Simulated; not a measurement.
# Cr8Ta4, r2SCAN: a self-consistent calculation at fixed positions

Program: an electronic-structure code (development build), plane waves with its own PAW datasets. The cell is strained, with displaced atoms. It was generated, and needn't be a real material.

## Input

Lengths are in Å, energies in eV and positions fractional. Keys for the starting density, mixing and convergence are left out.

```yaml
crystal:
  lattice:
    - [5.037447, -0.014879, -0.024869]
    - [-2.53161, 4.38803, 0.032305]
    - [-0.04071, 0.037559, 8.248012]
  atoms:
    - { symbol: Cr, position: [0.815259, 0.66097, 0.252977] }
    - { symbol: Cr, position: [0.183499, 0.84447, 0.758546] }
    - { symbol: Cr, position: [0.346442, 0.197702, 0.252911] }
    - { symbol: Cr, position: [0.159374, 0.343507, 0.75262] }
    - { symbol: Cr, position: [0.838851, 0.164768, 0.237834] }
    - { symbol: Cr, position: [0.665494, 0.84918, 0.763475] }
    - { symbol: Ta, position: [0.332879, 0.67115, 0.055559] }
    - { symbol: Ta, position: [0.681725, 0.332432, 0.557443] }
    - { symbol: Ta, position: [0.338826, 0.660551, 0.438184] }
    - { symbol: Ta, position: [0.656229, 0.322748, 0.945389] }
    - { symbol: Cr, position: [0.010338, 0.00614, 0.001662] }
    - { symbol: Cr, position: [0.993471, 0.991951, 0.487174] }
kpoints:
  mp_grid: { grid: [4, 4, 3], shift: [0.0, 0.5, 0.5] }
magnetization:
  spin_polarized: false
scf:
  occupations: { method: fermi_dirac }
  lower_state_search: "off"
hamiltonian:
  pseudopotentials: { kind: paw }
  xc: r2scan
basis:
  ecutwfc: 500
```

## Result

- Free energy: -66836.4667 eV per cell, -5569.7056 eV per atom (its zero depends on the PAW datasets)
- Energy extrapolated to zero smearing: -66836.2850 eV per cell
- Valence electrons: 164
- k-points at the start of the run: 24
- Spin: not polarised

Electrons near each atom are the smooth valence density's integral over a sphere (radii in Å: Cr 1.40, Ta 1.40). The spheres may overlap, only waves up to 11 Å⁻¹ are summed, and the values aren't ionic charges.

| Atom | Electrons |
|---|---|
| Cr 1 | 13.77 |
| Cr 2 | 13.68 |
| Cr 3 | 13.77 |
| Cr 4 | 13.65 |
| Cr 5 | 13.74 |
| Cr 6 | 13.69 |
| Ta 7 | 11.06 |
| Ta 8 | 10.98 |
| Ta 9 | 11.00 |
| Ta 10 | 11.06 |
| Cr 11 | 13.77 |
| Cr 12 | 13.63 |

Long-wave Fourier components of the smooth valence density, as its integral over the cell times exp(-iG·r), in electrons:

| h k l | d, Å | Re | Im |
|---|---|---|---|
| 0 0 1 | 8.248 | 2.85 | -1.59 |
| 0 1 0 | 4.380 | 15.2 | -1.96 |
| 1 -1 0 | 4.378 | 15.2 | 3.04 |
| 1 0 0 | 4.356 | 13.6 | 0.52 |
| 0 0 2 | 4.124 | -17.9 | 4.42 |
| 1 -1 -1 | 3.888 | 7.97 | 6.55 |
| 0 1 1 | 3.883 | -6.68 | 1.98 |
| 1 0 -1 | 3.858 | -10.3 | -1.41 |
| 0 1 -1 | 3.854 | 10.8 | -2.95 |
| 1 -1 1 | 3.846 | -9.16 | -5.26 |
| 1 0 1 | 3.845 | 9.15 | -0.97 |
| 1 -1 -2 | 3.022 | -1.14 | -5.67 |
| 0 1 2 | 3.016 | -2.48 | 2.84 |
| 1 0 -2 | 3.001 | -0.26 | 0.39 |

This state isn't known to be the ground state.
